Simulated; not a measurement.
# Dy4Ni4Si4, PBE: a self-consistent calculation at fixed positions

Program: an electronic-structure code (development build), plane waves with its own PAW datasets. The cell is a known structure type with other elements put in, then strained and with its atoms displaced. It was generated, and needn't be a real material.

## Input

Lengths are in Å, energies in eV and positions fractional. Keys for the starting density, mixing and convergence are left out.

```yaml
crystal:
  lattice:
    - [6.990575, -0.008814, -0.016569]
    - [-0.005338, 4.219067, -0.006065]
    - [-0.0171, -0.010335, 7.223127]
  atoms:
    - { symbol: Dy, position: [0.99534, 0.294352, 0.673172] }
    - { symbol: Dy, position: [0.49541, 0.783971, 0.15473] }
    - { symbol: Dy, position: [0.461392, 0.212564, 0.81583] }
    - { symbol: Dy, position: [0.004193, 0.748197, 0.317675] }
    - { symbol: Ni, position: [0.133041, 0.24381, 0.081609] }
    - { symbol: Ni, position: [0.347963, 0.730241, 0.555336] }
    - { symbol: Ni, position: [0.68081, 0.203262, 0.445262] }
    - { symbol: Ni, position: [0.84126, 0.718826, 0.897917] }
    - { symbol: Si, position: [0.298783, 0.263927, 0.39919] }
    - { symbol: Si, position: [0.180862, 0.70454, 0.907638] }
    - { symbol: Si, position: [0.806082, 0.245624, 0.10728] }
    - { symbol: Si, position: [0.70529, 0.741667, 0.58536] }
kpoints:
  mp_grid: { grid: [3, 4, 3], shift: [0.0, 0.5, 0.0] }
magnetization:
  spin_polarized: false
scf:
  occupations: { method: fermi_dirac }
  lower_state_search: "off"
hamiltonian:
  pseudopotentials: { kind: paw }
  xc: pbe
basis:
  ecutwfc: 420
```

## Result

- Free energy: -68316.8198 eV per cell, -5693.0683 eV per atom (its zero depends on the PAW datasets)
- Energy extrapolated to zero smearing: -68315.3209 eV per cell
- Valence electrons: 168
- k-points at the start of the run: 18
- Spin: not polarised

Electrons near each atom are the smooth valence density's integral over a sphere (radii in Å: Dy 1.40, Ni 1.38, Si 1.40). The spheres may overlap, only waves up to 11 Å⁻¹ are summed, and the values aren't ionic charges.

| Atom | Electrons |
|---|---|
| Dy 1 | 18.08 |
| Dy 2 | 17.97 |
| Dy 3 | 17.96 |
| Dy 4 | 18.02 |
| Ni 5 | 17.82 |
| Ni 6 | 17.71 |
| Ni 7 | 17.76 |
| Ni 8 | 17.71 |
| Si 9 | 3.42 |
| Si 10 | 3.50 |
| Si 11 | 3.41 |
| Si 12 | 3.57 |

Long-wave Fourier components of the smooth valence density, as its integral over the cell times exp(-iG·r), in electrons:

| h k l | d, Å | Re | Im |
|---|---|---|---|
| 0 0 1 | 7.223 | -2.12 | 2.56 |
| 1 0 0 | 6.990 | 4.81 | -1.46 |
| 1 0 -1 | 5.035 | 6.37 | -0.83 |
| 1 0 1 | 5.011 | 2.20 | -5.39 |
| 0 1 0 | 4.219 | 1.72 | 0.86 |
| 0 1 -1 | 3.648 | -19.3 | 8.19 |
| 0 1 1 | 3.639 | 20.6 | -6.19 |
| 1 -1 0 | 3.616 | -11.8 | 6.46 |
| 0 0 2 | 3.611 | 4.49 | -2.32 |
| 1 1 0 | 3.608 | -13.0 | -2.23 |
| 2 0 0 | 3.495 | 27.5 | 8.73 |
| 1 1 -1 | 3.234 | -38.6 | 0.28 |
| 1 -1 1 | 3.234 | 42.6 | -3.91 |
| 1 -1 -1 | 3.234 | 30.6 | -6.80 |

This state isn't known to be the ground state.
